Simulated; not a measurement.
# Dy2Cu4N4, a composed functional: a self-consistent calculation at fixed positions

Program: an electronic-structure code (development build), plane waves with its own PAW datasets. The cell is disordered. It was generated, and needn't be a real material.

## Input

Lengths are in Å, energies in eV and positions fractional. Keys for the starting density, mixing and convergence are left out.

```yaml
crystal:
  lattice:
    - [5.982721, -0.926959, 1.389639]
    - [0.597538, 4.637152, -0.431168]
    - [1.430684, -1.119609, 5.881149]
  atoms:
    - { symbol: Dy, position: [0.876197, 0.579996, 0.09331] }
    - { symbol: Dy, position: [0.771877, 0.319482, 0.578618] }
    - { symbol: Cu, position: [0.083885, 0.791647, 0.435175] }
    - { symbol: Cu, position: [0.674371, 0.024822, 0.972688] }
    - { symbol: "N", position: [0.460339, 0.8582, 0.336377] }
    - { symbol: "N", position: [0.453385, 0.532359, 0.106326] }
    - { symbol: "N", position: [0.332337, 0.174109, 0.308986] }
    - { symbol: "N", position: [0.636956, 0.808712, 0.567484] }
    - { symbol: Cu, position: [0.22489, 0.094014, 0.741929] }
    - { symbol: Cu, position: [0.336798, 0.552752, 0.582503] }
kpoints:
  mp_grid: { grid: [4, 4, 4], shift: [0.0, 0.5, 0.5] }
magnetization:
  spin_polarized: false
scf:
  occupations: { method: fermi_dirac }
  lower_state_search: "off"
hamiltonian:
  pseudopotentials: { kind: paw }
  xc: { exchange: { pbe: 0.55, rpbe: 0.45 }, correlation: lyp }
basis:
  ecutwfc: 420
```

## Result

- Free energy: -49240.6088 eV per cell, -4924.0609 eV per atom (its zero depends on the PAW datasets)
- Energy extrapolated to zero smearing: -49239.9486 eV per cell
- Valence electrons: 136
- k-points at the start of the run: 32
- Spin: not polarised

Electrons near each atom are the smooth valence density's integral over a sphere (radii in Å: Dy 1.40, Cu 1.40, N 1.02). The spheres may overlap, only waves up to 11 Å⁻¹ are summed, and the values aren't ionic charges.

| Atom | Electrons |
|---|---|
| Dy 1 | 17.88 |
| Dy 2 | 17.87 |
| Cu 3 | 18.51 |
| Cu 4 | 18.35 |
| N 5 | 4.65 |
| N 6 | 4.47 |
| N 7 | 4.52 |
| N 8 | 4.59 |
| Cu 9 | 18.41 |
| Cu 10 | 18.66 |

Long-wave Fourier components of the smooth valence density, as its integral over the cell times exp(-iG·r), in electrons:

| h k l | d, Å | Re | Im |
|---|---|---|---|
| 1 0 0 | 5.484 | 1.50 | 0.52 |
| 0 0 1 | 5.284 | -19.9 | 12.0 |
| 1 0 1 | 5.215 | 6.55 | 22.3 |
| 0 1 0 | 4.548 | 0.30 | 7.31 |
| 0 1 -1 | 3.960 | -8.88 | -16.5 |
| 1 -1 1 | 3.758 | -9.77 | 11.8 |
| 1 1 0 | 3.639 | 4.67 | 5.97 |
| 1 -1 0 | 3.377 | -12.0 | -11.6 |
| 1 1 1 | 3.171 | -26.2 | 10.6 |
| 1 0 -1 | 3.141 | -13.4 | 32.5 |
| 2 0 1 | 3.097 | 11.6 | -31.2 |
| 0 1 1 | 3.092 | 31.7 | 2.99 |
| 1 0 2 | 2.989 | 12.3 | 33.8 |
| 1 1 -1 | 2.849 | -44.0 | -4.65 |

This state isn't known to be the ground state.
